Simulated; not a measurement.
# O8Cu2Mo2, PBE +U: a self-consistent calculation at fixed positions

Program: an electronic-structure code (development build), plane waves with its own PAW datasets. The cell is a known structure type with other elements put in, at an estimated volume. It was generated, and needn't be a real material.

## Input

Lengths are in Å, energies in eV and positions fractional. Keys for the starting density, mixing and convergence are left out.

```yaml
crystal:
  lattice:
    - [4.76327034, 2.90286265, 0.0]
    - [4.76327034, -2.90286265, 0.0]
    - [0.16321322, 0.0, -4.6972048]
  atoms:
    - { symbol: O, position: [0.1249, 0.1249, 0.218], spin: 0.0 }
    - { symbol: O, position: [0.8751, 0.8751, 0.782], spin: 0.0 }
    - { symbol: Cu, position: [0.253, 0.253, 0.495], spin: 1.0 }
    - { symbol: Cu, position: [0.747, 0.747, 0.505], spin: 1.0 }
    - { symbol: O, position: [0.3786, 0.918, 0.7067], spin: 0.0 }
    - { symbol: O, position: [0.082, 0.6214, 0.2933], spin: 0.0 }
    - { symbol: O, position: [0.6214, 0.082, 0.2933], spin: 0.0 }
    - { symbol: O, position: [0.918, 0.3786, 0.7067], spin: 0.0 }
    - { symbol: O, position: [0.4104, 0.4104, 0.755], spin: 0.0 }
    - { symbol: O, position: [0.5896, 0.5896, 0.245], spin: 0.0 }
    - { symbol: Mo, position: [0.7737, 0.2263, 0.0], spin: 2.0 }
    - { symbol: Mo, position: [0.2263, 0.7737, 0.0], spin: 2.0 }
kpoints:
  mp_grid: { grid: [4, 4, 4], shift: [0.5, 0.5, 0.5] }
magnetization:
  spin_polarized: true
scf:
  occupations: { method: gaussian, width: 0.0198 }
hamiltonian:
  pseudopotentials: { kind: paw }
  xc: pbe
  hubbard:
    projectors: all-electron-ortho-atomic
    sites: [{ species: Cu, l: d, u_eff: 2.52 }]
basis:
  ecutwfc: 420
```

## Result

- Free energy: -27693.8741 eV per cell, -2307.8228 eV per atom (its zero depends on the PAW datasets)
- Energy extrapolated to zero smearing: -27693.8738 eV per cell
- Valence electrons: 114
- k-points at the start of the run: 20
- Spin: collinear
- Total spin moment of the cell: about 2.3 μB

Electrons near each atom are the smooth valence density's integral over a sphere (radii in Å: O 0.95, Cu 1.40, Mo 1.40). The spheres may overlap, only waves up to 11 Å⁻¹ are summed, and the values aren't ionic charges. The spin moments are the program's own, from other spheres that don't overlap.

| Atom | Electrons | Spin moment, μB |
|---|---|---|
| O 1 | 5.67 | 0.06 |
| O 2 | 5.67 | 0.06 |
| Cu 3 | 19.53 | 0.62 |
| Cu 4 | 19.53 | 0.62 |
| O 5 | 5.66 | 0.17 |
| O 6 | 5.66 | 0.17 |
| O 7 | 5.66 | 0.17 |
| O 8 | 5.66 | 0.17 |
| O 9 | 5.58 | 0.13 |
| O 10 | 5.58 | 0.13 |
| Mo 11 | 12.99 | -0.05 |
| Mo 12 | 12.99 | -0.05 |

Long-wave Fourier components of the smooth valence density, as its integral over the cell times exp(-iG·r), in electrons:

| h k l | d, Å | Re | Im |
|---|---|---|---|
| 0 1 0 | 4.957 | 2.65 | 0.00 |
| 1 0 0 | 4.957 | 2.65 | 0.00 |
| 1 1 0 | 4.760 | -13.9 | 0.00 |
| 0 0 1 | 4.697 | -15.6 | 0.00 |
| 0 1 1 | 3.441 | 3.27 | 0.00 |
| 1 0 1 | 3.441 | 3.27 | 0.00 |
| 1 1 1 | 3.403 | 48.1 | 0.00 |
| 0 1 -1 | 3.379 | 4.45 | 0.00 |
| 1 0 -1 | 3.379 | 4.45 | 0.00 |
| 1 1 -1 | 3.287 | 47.8 | 0.00 |
| 1 -1 0 | 2.903 | 15.0 | 0.00 |
| 1 2 0 | 2.785 | -3.22 | 0.00 |
| 2 1 0 | 2.785 | -3.22 | 0.00 |
| 0 2 0 | 2.478 | -30.0 | 0.00 |

This state isn't known to be the ground state.
